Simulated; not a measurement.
# MgBO4, PBE: a self-consistent calculation at fixed positions

Program: an electronic-structure code (development build), plane waves with its own PAW datasets. The cell is a known structure type with other elements put in, at an estimated volume. It was generated, and needn't be a real material.

## Input

Lengths are in Å, energies in eV and positions fractional. Keys for the starting density, mixing and convergence are left out.

```yaml
crystal:
  lattice:
    - [0.0, 3.229067, 3.229067]
    - [3.229067, 0.0, 3.229067]
    - [3.229067, 3.229067, 0.0]
  atoms:
    - { symbol: Mg, position: [0.5, 0.5, 0.5] }
    - { symbol: B, position: [0.0, 0.0, 0.0] }
    - { symbol: O, position: [0.127, 0.127, 0.127] }
    - { symbol: O, position: [0.619, 0.127, 0.127] }
    - { symbol: O, position: [0.127, 0.127, 0.619] }
    - { symbol: O, position: [0.127, 0.619, 0.127] }
kpoints:
  mp_grid: { grid: [5, 5, 5], shift: [0.0, 0.0, 0.0] }
magnetization:
  spin_polarized: false
scf:
  occupations: { method: cold, width: 0.1012 }
  lower_state_search: "off"
hamiltonian:
  pseudopotentials: { kind: paw }
  xc: pbe
basis:
  ecutwfc: 420
```

## Result

- Free energy: -4344.0912 eV per cell, -724.0152 eV per atom (its zero depends on the PAW datasets)
- Energy extrapolated to zero smearing: -4344.0930 eV per cell
- Valence electrons: 37
- k-points at the start of the run: 10
- Spin: not polarised

Electrons near each atom are the smooth valence density's integral over a sphere (radii in Å: Mg 1.40, B 1.15, O 0.95). The spheres may overlap, only waves up to 11 Å⁻¹ are summed, and the values aren't ionic charges.

| Atom | Electrons |
|---|---|
| Mg 1 | 8.40 |
| B 2 | 5.84 |
| O 3 | 5.62 |
| O 4 | 5.62 |
| O 5 | 5.62 |
| O 6 | 5.62 |

Long-wave Fourier components of the smooth valence density, as its integral over the cell times exp(-iG·r), in electrons:

| h k l | d, Å | Re | Im |
|---|---|---|---|
| 0 0 1 | 3.729 | 0.84 | -7.33 |
| 0 1 0 | 3.729 | 0.84 | -7.33 |
| 1 0 0 | 3.729 | 0.84 | -7.33 |
| 1 1 1 | 3.729 | 0.84 | 7.33 |
| 0 1 1 | 3.229 | 8.08 | 0.00 |
| 1 0 1 | 3.229 | 8.08 | 0.00 |
| 1 1 0 | 3.229 | 8.08 | 0.00 |
| 0 1 -1 | 2.283 | 6.91 | 0.00 |
| 1 0 -1 | 2.283 | 6.91 | 0.00 |
| 1 1 2 | 2.283 | 6.91 | 0.00 |
| 1 2 1 | 2.283 | 6.91 | 0.00 |
| 1 -1 0 | 2.283 | 6.91 | 0.00 |
| 2 1 1 | 2.283 | 6.91 | 0.00 |
| 0 1 2 | 1.947 | -9.29 | -4.05 |

This state isn't known to be the ground state.
